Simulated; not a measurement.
# Sn2Gd2Pt2, HSE06: a self-consistent calculation at fixed positions

Program: an electronic-structure code (development build), plane waves with its own PAW datasets. The cell is a known structure type with other elements put in, at an estimated volume. It was generated, and needn't be a real material.

## Input

Lengths are in Å, energies in eV and positions fractional. Keys for the starting density, mixing and convergence are left out.

```yaml
crystal:
  lattice:
    - [2.32332334, 4.02411333, 0.0]
    - [-2.32332334, 4.02411333, 0.0]
    - [0.0, 0.0, 7.39032866]
  atoms:
    - { symbol: Sn, position: [0.6667, 0.6666, 0.47249] }
    - { symbol: Sn, position: [0.3334, 0.3333, 0.97249] }
    - { symbol: Gd, position: [0.0, 0.0, 0.2498], spin: 7.0 }
    - { symbol: Gd, position: [0.0, 0.0, 0.7498], spin: -7.0 }
    - { symbol: Pt, position: [0.6667, 0.6666, 0.07] }
    - { symbol: Pt, position: [0.3334, 0.3333, 0.57] }
kpoints:
  mp_grid: { grid: [3, 3, 1], shift: [0, 0, 0] }
magnetization:
  spin_polarized: true
scf:
  occupations: { method: fermi_dirac }
hamiltonian:
  pseudopotentials: { kind: paw }
  xc: hse06
basis:
  ecutwfc: 420
```

## Result

The hybrid ran on the mesh above. Its free energy and density were then corrected to a 5×5×3 mesh, by adding the change that a PBE run showed between the two meshes.

- Free energy: -55783.7340 eV per cell, -9297.2890 eV per atom (its zero depends on the PAW datasets)
- Valence electrons: 100
- k-points at the start of the run: 5
- Spin: collinear
- Total spin moment of the cell: about 0.0 μB

Electrons near each atom are the smooth valence density's integral over a sphere (radii in Å: Sn 1.40, Gd 1.40, Pt 1.40). The spheres may overlap, only waves up to 11 Å⁻¹ are summed, and the values aren't ionic charges. The spin moments are the program's own, from other spheres that don't overlap.

| Atom | Electrons | Spin moment, μB |
|---|---|---|
| Sn 1 | 12.38 | 0.00 |
| Sn 2 | 12.38 | 0.00 |
| Gd 3 | 15.65 | 7.07 |
| Gd 4 | 15.65 | -7.07 |
| Pt 5 | 17.05 | -0.02 |
| Pt 6 | 17.05 | 0.02 |

Long-wave Fourier components of the smooth valence density, as the integral over the cell of the density times exp(-iG·r), in electrons:

| h k l | d, Å | Re | Im |
|---|---|---|---|
| 0 1 0 | 4.024 | 1.87 | -0.01 |
| 1 0 0 | 4.024 | 1.87 | 0.01 |
| 1 1 0 | 4.024 | 1.88 | 0.00 |
| 0 0 2 | 3.695 | 10.1 | -13.5 |
| 0 1 1 | 3.534 | 12.0 | 3.72 |
| 0 1 -1 | 3.534 | -12.0 | 3.73 |
| 1 0 1 | 3.534 | 12.0 | 3.73 |
| 1 0 -1 | 3.534 | -12.0 | 3.72 |
| 1 1 1 | 3.534 | -12.0 | -3.72 |
| 1 1 -1 | 3.534 | 12.0 | -3.72 |
| 0 1 2 | 2.722 | -32.2 | 4.97 |
| 0 1 -2 | 2.722 | -32.2 | -4.98 |
| 1 0 2 | 2.722 | -32.2 | 4.98 |
| 1 0 -2 | 2.722 | -32.2 | -4.97 |

This state isn't known to be the ground state. The atoms' spin moments are those before the correction to the finer mesh.
